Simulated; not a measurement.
# N5Zn5Si7, PBE: a self-consistent calculation at fixed positions

Program: an electronic-structure code (development build), plane waves with its own PAW datasets. The system is an isolated atom, molecule or cluster in a periodic box.

## Input

Lengths are in Å, energies in eV and positions fractional. Keys for the starting density, mixing and convergence are left out.

```yaml
crystal:
  lattice:
    - [13.528976, 0.0, 0.0]
    - [0.0, 13.480702, 0.0]
    - [0.0, 0.0, 13.050946]
  atoms:
    - { symbol: "N", position: [0.446098989, 0.290962592, 0.391252131] }
    - { symbol: "N", position: [0.392402931, 0.415028796, 0.567106671] }
    - { symbol: Zn, position: [0.504675554, 0.49449635, 0.493712434] }
    - { symbol: Zn, position: [0.444185601, 0.389146002, 0.707746029] }
    - { symbol: Si, position: [0.35114109, 0.60695216, 0.372836112] }
    - { symbol: Si, position: [0.281927517, 0.508317739, 0.57527634] }
    - { symbol: Si, position: [0.367554167, 0.299757261, 0.498573347] }
    - { symbol: "N", position: [0.54217928, 0.60553706, 0.574018768] }
    - { symbol: Si, position: [0.460402595, 0.62341398, 0.692139441] }
    - { symbol: "N", position: [0.60925354, 0.393246486, 0.498431937] }
    - { symbol: Zn, position: [0.421694687, 0.398459592, 0.293466125] }
    - { symbol: Zn, position: [0.718072483, 0.467199361, 0.427107643] }
    - { symbol: Si, position: [0.582990616, 0.282937092, 0.426098624] }
    - { symbol: Si, position: [0.555477173, 0.57681976, 0.292253971] }
    - { symbol: "N", position: [0.460051366, 0.523955424, 0.36245236] }
    - { symbol: Zn, position: [0.521939174, 0.717062908, 0.484946181] }
    - { symbol: Si, position: [0.67291954, 0.600649128, 0.610112884] }
kpoints:
  mp_grid: { grid: [1, 1, 1], shift: [0.0, 0.0, 0.0] }
magnetization:
  spin_polarized: true
scf:
  occupations: { method: fermi_dirac }
hamiltonian:
  pseudopotentials: { kind: paw }
  xc: pbe
basis:
  ecutwfc: 420
```

## Result

- Free energy: -22949.2405 eV per cell, -1349.9553 eV per atom (its zero depends on the PAW datasets)
- Energy extrapolated to zero smearing: -22949.0433 eV per cell
- Valence electrons: 113
- k-points at the start of the run: 1
- Spin: collinear
- Total spin moment of the cell: about 1.6 μB

Electrons near each atom are the smooth valence density's integral over a sphere (radii in Å: N 1.02, Zn 1.40, Si 1.40). The spheres may overlap, only waves up to 11 Å⁻¹ are summed, and the values aren't ionic charges. The spin moments are the program's own, from other spheres that don't overlap.

| Atom | Electrons | Spin moment, μB |
|---|---|---|
| N 1 | 4.95 | 0.02 |
| N 2 | 4.94 | 0.06 |
| Zn 3 | 12.23 | 0.01 |
| Zn 4 | 11.05 | 0.01 |
| Si 5 | 3.15 | 0.04 |
| Si 6 | 2.95 | 0.05 |
| Si 7 | 3.89 | 0.01 |
| N 8 | 5.06 | 0.01 |
| Si 9 | 3.02 | 0.04 |
| N 10 | 4.83 | 0.02 |
| Zn 11 | 11.33 | 0.03 |
| Zn 12 | 11.05 | 0.00 |
| Si 13 | 3.65 | 0.00 |
| Si 14 | 3.40 | 0.01 |
| N 15 | 5.17 | 0.04 |
| Zn 16 | 11.20 | 0.00 |
| Si 17 | 3.13 | 0.01 |

Long-wave Fourier components of the smooth valence density, as its integral over the cell times exp(-iG·r), in electrons:

| h k l | d, Å | Re | Im |
|---|---|---|---|
| 1 0 0 | 13.529 | -86.4 | -1.56 |
| 0 1 0 | 13.481 | -79.4 | -10.5 |
| 0 0 1 | 13.051 | -79.0 | -9.83 |
| 1 1 0 | 9.549 | 50.9 | 6.41 |
| 1 -1 0 | 9.549 | 65.4 | -7.24 |
| 1 0 1 | 9.393 | 61.4 | 1.07 |
| 1 0 -1 | 9.393 | 55.8 | -11.4 |
| 0 1 1 | 9.377 | 49.8 | 9.16 |
| 0 1 -1 | 9.377 | 58.3 | -3.58 |
| 1 1 1 | 7.707 | -35.2 | 0.21 |
| 1 1 -1 | 7.707 | -34.2 | 11.1 |
| 1 -1 1 | 7.707 | -46.6 | 3.76 |
| 1 -1 -1 | 7.707 | -34.8 | 6.23 |
| 2 0 0 | 6.764 | 40.3 | 12.5 |

This state isn't known to be the ground state.
